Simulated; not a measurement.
# La2Se2Te, PBE with spin-orbit coupling: a self-consistent calculation at fixed positions

Program: an electronic-structure code (development build), plane waves with its own PAW datasets. The cell is a known structure type with other elements put in, then strained and with its atoms displaced. It was generated, and needn't be a real material.

## Input

Lengths are in Å, energies in eV and positions fractional. Keys for the starting density, mixing and convergence are left out.

```yaml
crystal:
  lattice:
    - [4.865, -0.004892, -0.011017]
    - [-2.436737, 4.235311, 0.011665]
    - [-0.018389, 0.011865, 7.991695]
  atoms:
    - { symbol: La, position: [0.337752, 0.679934, 0.263169] }
    - { symbol: La, position: [0.668542, 0.34595, 0.733959] }
    - { symbol: Se, position: [0.309877, 0.65483, 0.636778] }
    - { symbol: Se, position: [0.660889, 0.325434, 0.367994] }
    - { symbol: Te, position: [0.003859, 0.005034, 0.000918] }
kpoints:
  mp_grid: { grid: [4, 4, 3], shift: [0.5, 0.5, 0.0] }
magnetization:
  noncollinear: true
  spin_orbit: true
scf:
  occupations: { method: fermi_dirac }
hamiltonian:
  pseudopotentials: { kind: paw_fr }
  xc: pbe
basis:
  ecutwfc: 420
```

## Result

- Free energy: -30441.2779 eV per cell, -6088.2556 eV per atom (its zero depends on the PAW datasets)
- Energy extrapolated to zero smearing: -30441.2779 eV per cell
- Valence electrons: 70
- k-points at the start of the run: 24
- Spin: spinor wavefunctions, with every site's spin moment under 0.01 μB

Electrons near each atom are the smooth valence density's integral over a sphere (radii in Å: La 1.40, Se 1.40, Te 1.40). The spheres may overlap, only waves up to 11 Å⁻¹ are summed, and the values aren't ionic charges.

| Atom | Electrons |
|---|---|
| La 1 | 8.14 |
| La 2 | 8.15 |
| Se 3 | 15.19 |
| Se 4 | 15.19 |
| Te 5 | 14.14 |

Long-wave Fourier components of the smooth valence density, as its integral over the cell times exp(-iG·r), in electrons:

| h k l | d, Å | Re | Im |
|---|---|---|---|
| 0 0 1 | 7.992 | -7.03 | 0.20 |
| 0 1 0 | 4.233 | -7.53 | -0.72 |
| 1 -1 0 | 4.222 | -8.19 | -0.72 |
| 1 0 0 | 4.214 | -6.05 | -1.25 |
| 0 0 2 | 3.996 | -2.92 | -0.26 |
| 0 1 1 | 3.745 | 13.6 | -1.50 |
| 1 -1 -1 | 3.741 | 26.8 | 0.78 |
| 0 1 -1 | 3.736 | 26.7 | 2.42 |
| 1 0 -1 | 3.732 | 11.9 | -1.46 |
| 1 -1 1 | 3.724 | 14.2 | 0.61 |
| 1 0 1 | 3.724 | 26.3 | 1.61 |
| 1 -1 -2 | 2.910 | -2.47 | -0.60 |
| 0 1 2 | 2.910 | 31.2 | 0.10 |
| 1 0 -2 | 2.903 | 31.6 | 2.25 |

This state isn't known to be the ground state.
